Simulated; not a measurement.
# O2Cs2Cu2, a composed functional: a self-consistent calculation at fixed positions

Program: an electronic-structure code (development build), plane waves with its own PAW datasets. The cell is a known structure type with other elements put in, then strained and with its atoms displaced. It was generated, and needn't be a real material.

## Input

Lengths are in Å, energies in eV and positions fractional. Keys for the starting density, mixing and convergence are left out.

```yaml
crystal:
  lattice:
    - [-5.13718, 0.006637, -0.006242]
    - [0.00724, -0.034904, 5.983294]
    - [-0.00306, 5.130939, 2.961358]
  atoms:
    - { symbol: O, position: [0.758892, 0.132739, 0.741972] }
    - { symbol: O, position: [0.249565, 0.870707, 0.265768] }
    - { symbol: Cs, position: [0.756784, 0.661838, 0.664547] }
    - { symbol: Cs, position: [0.255256, 0.332929, 0.350061] }
    - { symbol: Cu, position: [0.021559, 0.012614, 0.010411], spin: 1.0 }
    - { symbol: Cu, position: [0.500407, 0.012268, 0.995729], spin: 1.0 }
kpoints:
  mp_grid: { grid: [2, 2, 2], shift: [0, 0, 0] }
magnetization:
  spin_polarized: true
scf:
  occupations: { method: fermi_dirac }
hamiltonian:
  pseudopotentials: { kind: paw }
  xc:
    exchange: hjs_pbesol
    correlation: pbesol
    exx: { coeff: 0.242, omega: 0.208 }
basis:
  ecutwfc: 420
```

## Result

The hybrid ran on the mesh above. Its free energy and density were then corrected to a 4×4×4 mesh, by adding the change that a PBEsol run showed between the two meshes.

- Free energy: -25546.7852 eV per cell, -4257.7975 eV per atom (its zero depends on the PAW datasets)
- Valence electrons: 68
- k-points at the start of the run: 8
- Spin: collinear, with every site's spin moment under 0.01 μB

Electrons near each atom are the smooth valence density's integral over a sphere (radii in Å: O 0.95, Cs 1.40, Cu 1.40). The spheres may overlap, only waves up to 11 Å⁻¹ are summed, and the values aren't ionic charges.

| Atom | Electrons |
|---|---|
| O 1 | 5.61 |
| O 2 | 5.66 |
| Cs 3 | 6.69 |
| Cs 4 | 6.70 |
| Cu 5 | 19.16 |
| Cu 6 | 19.00 |

Long-wave Fourier components of the smooth valence density, as the integral over the cell of the density times exp(-iG·r), in electrons:

| h k l | d, Å | Re | Im |
|---|---|---|---|
| 0 1 0 | 5.199 | 36.0 | -2.90 |
| 0 0 1 | 5.148 | 26.8 | -0.32 |
| 0 1 1 | 5.147 | 36.7 | -3.46 |
| 1 0 0 | 5.137 | 0.23 | -2.28 |
| 1 -1 0 | 3.661 | -0.05 | -2.33 |
| 1 1 0 | 3.648 | 0.12 | -2.23 |
| 1 0 1 | 3.641 | -17.5 | -2.43 |
| 1 -1 -1 | 3.637 | 0.13 | -0.49 |
| 1 1 1 | 3.635 | -0.35 | -3.58 |
| 1 0 -1 | 3.632 | 17.0 | -0.62 |
| 0 1 -1 | 2.992 | 27.8 | -1.46 |
| 0 2 1 | 2.991 | 43.4 | -5.57 |
| 0 1 2 | 2.962 | 27.3 | -3.37 |
| 0 2 0 | 2.600 | 24.1 | -4.27 |

This state isn't known to be the ground state.
